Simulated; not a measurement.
# O8Cu4Sr4, PBE +U: a self-consistent calculation at fixed positions

Program: an electronic-structure code (development build), plane waves with its own PAW datasets. The cell matches entry 1525982 of the Crystallography Open Database, at 0.961 times its volume per atom.

## Input

Lengths are in Å, energies in eV and positions fractional. Keys for the starting density, mixing and convergence are left out.

```yaml
crystal:
  lattice:
    - [3.524664, 0.0, 0.0]
    - [1.762332, -8.05137064, -3.83252939]
    - [1.762332, 8.05137064, -3.83252939]
  atoms:
    - { symbol: O, position: [0.125, 0.933, 0.817] }
    - { symbol: O, position: [0.625, 0.433, 0.317] }
    - { symbol: O, position: [0.375, 0.567, 0.683] }
    - { symbol: O, position: [0.875, 0.067, 0.183] }
    - { symbol: O, position: [0.125, 0.694, 0.056] }
    - { symbol: O, position: [0.625, 0.194, 0.556] }
    - { symbol: O, position: [0.375, 0.806, 0.444] }
    - { symbol: O, position: [0.875, 0.306, 0.944] }
    - { symbol: Cu, position: [0.125, 0.813, 0.937], spin: 1.0 }
    - { symbol: Cu, position: [0.625, 0.313, 0.437], spin: 1.0 }
    - { symbol: Cu, position: [0.375, 0.687, 0.563], spin: -1.0 }
    - { symbol: Cu, position: [0.875, 0.187, 0.063], spin: -1.0 }
    - { symbol: Sr, position: [0.125, 0.555, 0.195] }
    - { symbol: Sr, position: [0.625, 0.055, 0.695] }
    - { symbol: Sr, position: [0.375, 0.945, 0.305] }
    - { symbol: Sr, position: [0.875, 0.445, 0.805] }
kpoints:
  mp_grid: { grid: [6, 3, 3], shift: [0.0, 0.0, 0.0] }
magnetization:
  spin_polarized: true
scf:
  occupations: { method: fermi_dirac }
hamiltonian:
  pseudopotentials: { kind: paw }
  xc: pbe
  hubbard:
    projectors: all-electron-ortho-atomic
    sites: [{ species: Cu, l: d, u_eff: 3.79 }]
total_charge: 1
basis:
  ecutwfc: 420
```

## Result

- Free energy: -45230.1317 eV per cell, -2826.8832 eV per atom (its zero depends on the PAW datasets)
- Energy extrapolated to zero smearing: -45230.0834 eV per cell
- Valence electrons: 163
- k-points at the start of the run: 28 (the crystal's symmetry wasn't imposed)
- Spin: collinear
- Total spin moment of the cell: about 0.0 μB

Electrons near each atom are the smooth valence density's integral over a sphere (radii in Å: O 0.95, Cu 1.40, Sr 1.40). The spheres may overlap, only waves up to 11 Å⁻¹ are summed, and the values aren't ionic charges. The spin moments are the program's own, from other spheres that don't overlap.

| Atom | Electrons | Spin moment, μB |
|---|---|---|
| O 1 | 5.64 | 0.03 |
| O 2 | 5.64 | -0.03 |
| O 3 | 5.64 | -0.03 |
| O 4 | 5.64 | 0.03 |
| O 5 | 5.67 | 0.03 |
| O 6 | 5.67 | -0.03 |
| O 7 | 5.67 | -0.03 |
| O 8 | 5.67 | 0.03 |
| Cu 9 | 19.22 | 0.28 |
| Cu 10 | 19.22 | -0.28 |
| Cu 11 | 19.22 | -0.28 |
| Cu 12 | 19.22 | 0.28 |
| Sr 13 | 8.23 | 0.00 |
| Sr 14 | 8.23 | 0.00 |
| Sr 15 | 8.23 | 0.00 |
| Sr 16 | 8.23 | 0.00 |

Long-wave Fourier components of the smooth valence density, as its integral over the cell times exp(-iG·r), in electrons:

| h k l | d, Å | Re | Im |
|---|---|---|---|
| 0 1 -1 | 8.051 | 31.6 | 0.00 |
| 0 2 -2 | 4.026 | -4.96 | 0.00 |
| 0 0 2 | 3.461 | 28.1 | 0.00 |
| 0 2 0 | 3.461 | -28.1 | 0.00 |
| 1 0 1 | 3.443 | 73.4 | 0.00 |
| 1 1 0 | 3.443 | 73.4 | 0.00 |
| 1 2 -1 | 2.946 | 30.8 | 0.00 |
| 1 -1 2 | 2.946 | 30.8 | 0.00 |
| 0 3 -1 | 2.776 | -38.4 | 0.00 |
| 0 1 -3 | 2.776 | 38.4 | 0.00 |
| 0 3 -3 | 2.684 | -18.9 | 0.00 |
| 1 2 1 | 2.561 | -43.1 | 0.00 |
| 1 -1 0 | 2.561 | -43.1 | 0.00 |
| 1 0 -1 | 2.561 | 43.1 | 0.00 |

This state isn't known to be the ground state.
